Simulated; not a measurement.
# TlK2F6Pb, PBE: a self-consistent calculation at fixed positions

Program: an electronic-structure code (development build), plane waves with its own PAW datasets. The cell is a known structure type with other elements put in, at an estimated volume. It was generated, and needn't be a real material.

## Input

Lengths are in Å, energies in eV and positions fractional. Keys for the starting density, mixing and convergence are left out.

```yaml
crystal:
  lattice:
    - [0.0, 4.729346, 4.729346]
    - [4.729346, 0.0, 4.729346]
    - [4.729346, 4.729346, 0.0]
  atoms:
    - { symbol: Tl, position: [0.5, 0.5, 0.5] }
    - { symbol: K, position: [0.25, 0.25, 0.25] }
    - { symbol: K, position: [0.75, 0.75, 0.75] }
    - { symbol: F, position: [0.77, 0.23, 0.23] }
    - { symbol: F, position: [0.23, 0.77, 0.23] }
    - { symbol: F, position: [0.23, 0.77, 0.77] }
    - { symbol: F, position: [0.77, 0.23, 0.77] }
    - { symbol: F, position: [0.23, 0.23, 0.77] }
    - { symbol: F, position: [0.77, 0.77, 0.23] }
    - { symbol: Pb, position: [0.0, 0.0, 0.0] }
kpoints:
  mp_grid: { grid: [4, 4, 4], shift: [0.0, 0.0, 0.0] }
magnetization:
  spin_polarized: false
scf:
  occupations: { method: fermi_dirac }
  lower_state_search: "off"
hamiltonian:
  pseudopotentials: { kind: paw }
  xc: pbe
basis:
  ecutwfc: 420
```

## Result

- Free energy: -31281.7633 eV per cell, -3128.1763 eV per atom (its zero depends on the PAW datasets)
- Energy extrapolated to zero smearing: -31281.7195 eV per cell
- Valence electrons: 87
- k-points at the start of the run: 8
- Spin: not polarised

Electrons near each atom are the smooth valence density's integral over a sphere (radii in Å: Tl 1.40, K 1.40, F 0.96, Pb 1.40). The spheres may overlap, only waves up to 11 Å⁻¹ are summed, and the values aren't ionic charges.

| Atom | Electrons |
|---|---|
| Tl 1 | 11.16 |
| K 2 | 7.77 |
| K 3 | 7.77 |
| F 4 | 6.67 |
| F 5 | 6.67 |
| F 6 | 6.67 |
| F 7 | 6.67 |
| F 8 | 6.67 |
| F 9 | 6.67 |
| Pb 10 | 12.12 |

Long-wave Fourier components of the smooth valence density, as its integral over the cell times exp(-iG·r), in electrons:

| h k l | d, Å | Re | Im |
|---|---|---|---|
| 0 1 0 | 5.461 | 5.62 | 0.00 |
| 1 0 0 | 5.461 | 5.62 | 0.00 |
| 1 1 1 | 5.461 | 5.62 | 0.00 |
| 0 0 1 | 5.461 | 5.62 | 0.00 |
| 0 1 1 | 4.729 | 20.0 | 0.00 |
| 1 0 1 | 4.729 | 20.0 | 0.00 |
| 1 1 0 | 4.729 | 20.0 | 0.00 |
| 1 2 1 | 3.344 | 16.0 | 0.00 |
| 2 1 1 | 3.344 | 16.0 | 0.00 |
| 0 1 -1 | 3.344 | 16.0 | 0.00 |
| 1 0 -1 | 3.344 | 16.0 | 0.00 |
| 1 1 2 | 3.344 | 16.0 | 0.00 |
| 1 -1 0 | 3.344 | 16.0 | 0.00 |
| 0 2 1 | 2.852 | -0.76 | 0.00 |

This state isn't known to be the ground state.
